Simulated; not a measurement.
# AuTmSn, a composed functional +U: a self-consistent calculation at fixed positions

Program: an electronic-structure code (development build), plane waves with its own PAW datasets. The cell is strained, with displaced atoms. It was generated, and needn't be a real material.

## Input

Lengths are in Å, energies in eV and positions fractional. Keys for the starting density, mixing and convergence are left out.

```yaml
crystal:
  lattice:
    - [0.130591, 3.210684, 3.498393]
    - [3.28423, 0.17848, 3.450504]
    - [3.33154, 3.210106, 0.131169]
  symmetry: { detect: false, time_reversal: true }
  atoms:
    - { symbol: Au, position: [0.233951, 0.279594, 0.246938] }
    - { symbol: Tm, position: [0.507246, 0.498079, 0.50145] }
    - { symbol: Sn, position: [0.014369, 0.989713, 0.012107] }
kpoints:
  mp_grid: { grid: [5, 5, 5], shift: [0.5, 0.0, 0.0] }
magnetization:
  spin_polarized: false
scf:
  occupations: { method: fermi_dirac }
hamiltonian:
  pseudopotentials: { kind: paw }
  xc:
    exchange: { pbe: { weight: 1.0, kappa: 0.507, mu: 0.1988 } }
    correlation: pbe
  hubbard:
    projectors: all-electron-ortho-atomic
    sites: [{ species: Tm, l: f, u_eff: 2.03 }]
basis:
  ecutwfc: 420
```

## Result

- Free energy: -31976.3304 eV per cell, -10658.7768 eV per atom (its zero depends on the PAW datasets)
- Energy extrapolated to zero smearing: -31976.2046 eV per cell
- Valence electrons: 56
- k-points at the start of the run: 63
- Spin: not polarised

Electrons near each atom are the smooth valence density's integral over a sphere (radii in Å: Au 1.40, Tm 1.40, Sn 1.40). The spheres may overlap, only waves up to 11 Å⁻¹ are summed, and the values aren't ionic charges.

| Atom | Electrons |
|---|---|
| Au 1 | 18.10 |
| Tm 2 | 21.04 |
| Sn 3 | 12.41 |

Eigenvalues of the Hubbard occupation matrices (for one spin):

- Tm 2 4f: 0.53 0.95 0.96 0.96 0.98 0.99 0.99

Long-wave Fourier components of the smooth valence density, as its integral over the cell times exp(-iG·r), in electrons:

| h k l | d, Å | Re | Im |
|---|---|---|---|
| 1 1 1 | 3.925 | -7.17 | 13.9 |
| 0 0 1 | 3.726 | -7.76 | -14.3 |
| 1 0 0 | 3.716 | -6.62 | -13.7 |
| 0 1 0 | 3.641 | -10.5 | -12.9 |
| 1 1 0 | 3.404 | 13.0 | 0.29 |
| 0 1 1 | 3.238 | 12.9 | 2.01 |
| 1 0 1 | 3.114 | 12.4 | -3.73 |
| 1 2 1 | 2.373 | 28.7 | -2.90 |
| 2 1 1 | 2.362 | 28.6 | -2.08 |
| 1 0 -1 | 2.320 | 28.3 | 0.14 |
| 1 1 2 | 2.309 | 28.0 | -2.18 |
| 0 1 -1 | 2.239 | 27.0 | -0.59 |
| 1 -1 0 | 2.186 | 26.1 | 0.66 |
| 2 2 1 | 2.084 | -7.79 | -7.10 |

This state isn't known to be the ground state.
